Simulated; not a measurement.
# Pd4In2Dy2, PBE: a self-consistent calculation at fixed positions

Program: an electronic-structure code (development build), plane waves with its own PAW datasets. The cell is strained, with displaced atoms. It was generated, and needn't be a real material.

## Input

Lengths are in Å, energies in eV and positions fractional. Keys for the starting density, mixing and convergence are left out.

```yaml
crystal:
  lattice:
    - [-3.363511, 4.2e-05, 3.364454]
    - [3.360904, -0.000329, 3.361846]
    - [-0.000372, 6.723473, -0.000287]
  atoms:
    - { symbol: Pd, position: [0.991855, 0.491112, 0.252314] }
    - { symbol: Pd, position: [0.49807, 0.002203, 0.746844] }
    - { symbol: Pd, position: [0.00246, 0.498725, 0.746117] }
    - { symbol: Pd, position: [0.508264, 0.989778, 0.246622] }
    - { symbol: In, position: [0.994974, 0.995901, 0.993093] }
    - { symbol: In, position: [0.496724, 0.489132, 0.502552] }
    - { symbol: Dy, position: [0.987963, 0.996585, 0.492095] }
    - { symbol: Dy, position: [0.496142, 0.497678, 0.000749] }
kpoints:
  mp_grid: { grid: [4, 4, 3], shift: [0.0, 0.0, 0.0] }
magnetization:
  spin_polarized: false
scf:
  occupations: { method: fermi_dirac }
  lower_state_search: "off"
hamiltonian:
  pseudopotentials: { kind: paw }
  xc: pbe
basis:
  ecutwfc: 420
```

## Result

- Free energy: -60296.4530 eV per cell, -7537.0566 eV per atom (its zero depends on the PAW datasets)
- Energy extrapolated to zero smearing: -60295.6465 eV per cell
- Valence electrons: 138
- k-points at the start of the run: 26
- Spin: not polarised

Electrons near each atom are the smooth valence density's integral over a sphere (radii in Å: Pd 1.40, In 1.40, Dy 1.40). The spheres may overlap, only waves up to 11 Å⁻¹ are summed, and the values aren't ionic charges.

| Atom | Electrons |
|---|---|
| Pd 1 | 17.32 |
| Pd 2 | 17.32 |
| Pd 3 | 17.32 |
| Pd 4 | 17.32 |
| In 5 | 11.54 |
| In 6 | 11.55 |
| Dy 7 | 18.02 |
| Dy 8 | 18.01 |

Long-wave Fourier components of the smooth valence density, as its integral over the cell times exp(-iG·r), in electrons:

| h k l | d, Å | Re | Im |
|---|---|---|---|
| 0 0 1 | 6.723 | -0.60 | -0.29 |
| 1 0 0 | 4.757 | -0.04 | 2.08 |
| 0 1 0 | 4.754 | 0.01 | -0.53 |
| 1 0 1 | 3.884 | -9.97 | -1.41 |
| 1 0 -1 | 3.884 | -13.7 | -0.57 |
| 0 1 -1 | 3.882 | -11.2 | 0.77 |
| 0 1 1 | 3.881 | -10.3 | -0.04 |
| 1 1 0 | 3.363 | -6.87 | 1.68 |
| 1 -1 0 | 3.362 | -6.75 | 2.03 |
| 0 0 2 | 3.362 | -6.87 | 0.39 |
| 1 1 -1 | 3.008 | 1.99 | -0.66 |
| 1 1 1 | 3.008 | -0.96 | -1.27 |
| 1 -1 1 | 3.007 | 1.96 | -0.45 |
| 1 -1 -1 | 3.007 | -1.01 | 0.18 |

This state isn't known to be the ground state.
